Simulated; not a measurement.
# Au8Al2C6, r2SCAN: a self-consistent calculation at fixed positions

Program: an electronic-structure code (development build), plane waves with its own PAW datasets. The cell is a known structure type with other elements put in, at an estimated volume, with no exact symmetry. It was generated, and needn't be a real material.

## Input

Lengths are in Å, energies in eV and positions fractional. Keys for the starting density, mixing and convergence are left out.

```yaml
crystal:
  lattice:
    - [1.6080224, 2.77572275, -0.02015547]
    - [-1.59754333, 2.76967196, -0.02047329]
    - [0.0024606, -0.18171806, 24.40648125]
  atoms:
    - { symbol: Au, position: [0.280706, 0.327103, 0.048673] }
    - { symbol: Au, position: [0.686578, 0.787489, 0.539565] }
    - { symbol: Au, position: [0.431785, 0.260467, 0.439512] }
    - { symbol: Au, position: [0.597743, 0.751093, 0.949265] }
    - { symbol: Au, position: [0.005871, 0.026348, 0.147432] }
    - { symbol: Au, position: [0.988327, 0.964824, 0.660606] }
    - { symbol: Au, position: [0.030668, 0.972044, 0.341808] }
    - { symbol: Au, position: [0.109835, 0.917692, 0.83357] }
    - { symbol: Al, position: [0.264891, 0.409273, 0.250044] }
    - { symbol: Al, position: [0.604972, 0.663016, 0.754724] }
    - { symbol: C, position: [0.648192, 0.615897, 0.109776] }
    - { symbol: C, position: [0.374533, 0.335464, 0.610084] }
    - { symbol: C, position: [0.662897, 0.702999, 0.388] }
    - { symbol: C, position: [0.394832, 0.348584, 0.892928] }
    - { symbol: C, position: [0.048082, 0.008394, 0.999039] }
    - { symbol: C, position: [0.977713, 0.090223, 0.500468] }
kpoints:
  mp_grid: { grid: [6, 6, 1], shift: [0.0, 0.5, 0.5] }
magnetization:
  spin_polarized: true
scf:
  occupations: { method: fermi_dirac }
hamiltonian:
  pseudopotentials: { kind: paw }
  xc: r2scan
basis:
  ecutwfc: 500
```

## Result

- Free energy: -107869.6503 eV per cell, -6741.8531 eV per atom (its zero depends on the PAW datasets)
- Energy extrapolated to zero smearing: -107869.5318 eV per cell
- Valence electrons: 182
- k-points at the start of the run: 18
- Spin: collinear, with every site's spin moment under 0.01 μB

Electrons near each atom are the smooth valence density's integral over a sphere (radii in Å: Au 1.40, Al 1.40, C 1.06). The spheres may overlap, only waves up to 11 Å⁻¹ are summed, and the values aren't ionic charges.

| Atom | Electrons |
|---|---|
| Au 1 | 18.27 |
| Au 2 | 18.32 |
| Au 3 | 18.26 |
| Au 4 | 18.28 |
| Au 5 | 18.33 |
| Au 6 | 18.00 |
| Au 7 | 18.16 |
| Au 8 | 18.04 |
| Al 9 | 1.77 |
| Al 10 | 2.03 |
| C 11 | 3.94 |
| C 12 | 3.54 |
| C 13 | 3.87 |
| C 14 | 3.59 |
| C 15 | 3.94 |
| C 16 | 3.92 |

Long-wave Fourier components of the smooth valence density, as its integral over the cell times exp(-iG·r), in electrons:

| h k l | d, Å | Re | Im |
|---|---|---|---|
| 0 0 1 | 24.404 | 0.72 | -0.78 |
| 0 0 2 | 12.202 | 34.9 | 2.99 |
| 0 0 3 | 8.135 | 1.49 | -10.3 |
| 0 0 4 | 6.101 | -25.7 | -2.08 |
| 0 0 5 | 4.881 | -2.21 | 2.82 |
| 0 0 6 | 4.067 | 33.3 | 4.77 |
| 0 0 7 | 3.486 | -2.12 | 16.0 |
| 0 0 8 | 3.051 | -27.9 | -10.9 |
| 1 0 0 | 2.780 | 14.2 | -7.22 |
| 1 1 0 | 2.772 | 14.8 | 3.97 |
| 0 1 0 | 2.771 | 37.4 | 7.66 |
| 1 0 -1 | 2.764 | 4.02 | -12.2 |
| 1 0 1 | 2.760 | -0.90 | -14.9 |
| 1 1 -1 | 2.759 | -0.12 | -14.2 |

This state isn't known to be the ground state.
